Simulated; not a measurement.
# SmO, LDA with spin-orbit coupling: a self-consistent calculation at fixed positions

Program: an electronic-structure code (development build), plane waves with its own PAW datasets. The cell matches entry 9008717 of the Crystallography Open Database, at 1.031 times its volume per atom.

## Input

Lengths are in Å, energies in eV and positions fractional. Keys for the starting density, mixing and convergence are left out.

```yaml
crystal:
  lattice:
    - [0.0, 2.51997199, 2.51997199]
    - [2.51997199, 0.0, 2.51997199]
    - [2.51997199, 2.51997199, 0.0]
  atoms:
    - { symbol: Sm, position: [0.0, 0.0, 0.0], spin: 5, spin_axis: [-0.61123, 0.57335, -0.54558] }
    - { symbol: O, position: [0.5, 0.5, 0.5] }
kpoints:
  mp_grid: { grid: [6, 6, 6], shift: [0.0, 0.0, 0.0] }
magnetization:
  noncollinear: true
  spin_orbit: true
scf:
  occupations: { method: gaussian, width: 0.0218 }
hamiltonian:
  pseudopotentials: { kind: paw_fr }
  xc: lda
basis:
  ecutwfc: 420
```

## Result

- Free energy: -8615.3097 eV per cell, -4307.6548 eV per atom (its zero depends on the PAW datasets)
- Energy extrapolated to zero smearing: -8615.3079 eV per cell
- Valence electrons: 22
- k-points at the start of the run: 112
- Spin: spinor wavefunctions
- Total spin moment of the cell: about (5.7, 0.0, 0.0) μB

Electrons near each atom are the smooth valence density's integral over a sphere (radii in Å: Sm 1.40, O 0.95). The spheres may overlap, only waves up to 11 Å⁻¹ are summed, and the values aren't ionic charges. The spin moments are the program's own, under a smooth weight round each atom that overlaps its neighbours', so an atom can show some of a neighbour's spin and they needn't add up to the total.

| Atom | Electrons | Spin moment (x, y, z), μB |
|---|---|---|
| Sm 1 | 13.86 | 5.24, 0.01, -0.01 |
| O 2 | 5.60 | 0.06, 0.00, 0.00 |

Long-wave Fourier components of the smooth valence density, as its integral over the cell times exp(-iG·r), in electrons:

| h k l | d, Å | Re | Im |
|---|---|---|---|
| 0 0 1 | 2.910 | 4.12 | 0.00 |
| 0 1 0 | 2.910 | 4.12 | 0.00 |
| 1 0 0 | 2.910 | 4.12 | 0.00 |
| 1 1 1 | 2.910 | 4.12 | 0.00 |
| 0 1 1 | 2.520 | 11.2 | 0.00 |
| 1 0 1 | 2.520 | 11.2 | 0.00 |
| 1 1 0 | 2.520 | 11.2 | 0.00 |
| 0 1 -1 | 1.782 | 6.58 | 0.00 |
| 1 0 -1 | 1.782 | 6.57 | 0.00 |
| 1 1 2 | 1.782 | 6.57 | 0.00 |
| 1 -1 0 | 1.782 | 6.57 | 0.00 |
| 1 2 1 | 1.782 | 6.57 | 0.00 |
| 2 1 1 | 1.782 | 6.58 | 0.00 |
| 0 1 2 | 1.520 | 0.97 | 0.00 |

This state isn't known to be the ground state. An open f shell has many self-consistent states, and a run often ends in a higher one.
